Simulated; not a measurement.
# FeO2H2, PBE with spin-orbit coupling: a self-consistent calculation at fixed positions

Program: an electronic-structure code (development build), plane waves with its own PAW datasets. The cell is a known structure type with other elements put in, at an estimated volume. It was generated, and needn't be a real material.

## Input

Lengths are in Å, energies in eV and positions fractional. Keys for the starting density, mixing and convergence are left out.

```yaml
crystal:
  lattice:
    - [2.97826, 0.0, 0.0]
    - [-1.48913, 2.579249, 0.0]
    - [0.0, 0.0, 4.488696]
  atoms:
    - { symbol: Fe, position: [0.0, 0.0, 0.0], spin: 4, spin_axis: [0.29989, 0.88741, -0.35009] }
    - { symbol: O, position: [0.3333, 0.6667, 0.7806] }
    - { symbol: O, position: [0.6667, 0.3333, 0.2194] }
    - { symbol: H, position: [0.3569, 0.6431, 0.5805] }
    - { symbol: H, position: [0.6431, 0.3569, 0.4195] }
kpoints:
  mp_grid: { grid: [7, 7, 4], shift: [0.0, 0.0, 0.5] }
magnetization:
  noncollinear: true
  spin_orbit: true
scf:
  occupations: { method: fermi_dirac }
hamiltonian:
  pseudopotentials: { kind: paw_fr }
  xc: pbe
basis:
  ecutwfc: 420
```

## Result

- Free energy: -5645.7185 eV per cell, -1129.1437 eV per atom (its zero depends on the PAW datasets)
- Energy extrapolated to zero smearing: -5645.6935 eV per cell
- Valence electrons: 30
- k-points at the start of the run: 98
- Spin: spinor wavefunctions
- Total spin moment of the cell: about (1.8, 3.6, 0.0) μB

Electrons near each atom are the smooth valence density's integral over a sphere (radii in Å: Fe 1.40, O 0.95, H 0.66). The spheres may overlap, only waves up to 11 Å⁻¹ are summed, and the values aren't ionic charges. The spin moments are the program's own, under a smooth weight round each atom that overlaps its neighbours', so an atom can show some of a neighbour's spin and they needn't add up to the total.

| Atom | Electrons | Spin moment (x, y, z), μB |
|---|---|---|
| Fe 1 | 16.37 | 1.50, 3.07, -0.03 |
| O 2 | 6.03 | 0.26, 0.53, -0.01 |
| O 3 | 6.03 | 0.26, 0.53, -0.01 |
| H 4 | 1.24 | 0.07, 0.15, 0.00 |
| H 5 | 1.24 | 0.07, 0.15, 0.00 |

Long-wave Fourier components of the smooth valence density, as its integral over the cell times exp(-iG·r), in electrons:

| h k l | d, Å | Re | Im |
|---|---|---|---|
| 0 0 1 | 4.489 | 14.2 | 0.00 |
| 0 1 0 | 2.579 | 5.85 | 0.00 |
| 1 0 0 | 2.579 | 5.85 | 0.00 |
| 1 -1 0 | 2.579 | 6.20 | 0.00 |
| 0 0 2 | 2.244 | 3.00 | 0.00 |
| 0 1 1 | 2.236 | 2.80 | 0.00 |
| 0 1 -1 | 2.236 | 15.4 | 0.00 |
| 1 0 1 | 2.236 | 15.4 | 0.00 |
| 1 0 -1 | 2.236 | 2.80 | 0.00 |
| 1 -1 1 | 2.236 | 2.50 | 0.00 |
| 1 -1 -1 | 2.236 | 15.3 | 0.00 |
| 0 1 2 | 1.693 | 7.95 | 0.00 |
| 0 1 -2 | 1.693 | 10.2 | 0.00 |
| 1 0 2 | 1.693 | 10.2 | 0.00 |

This state isn't known to be the ground state.
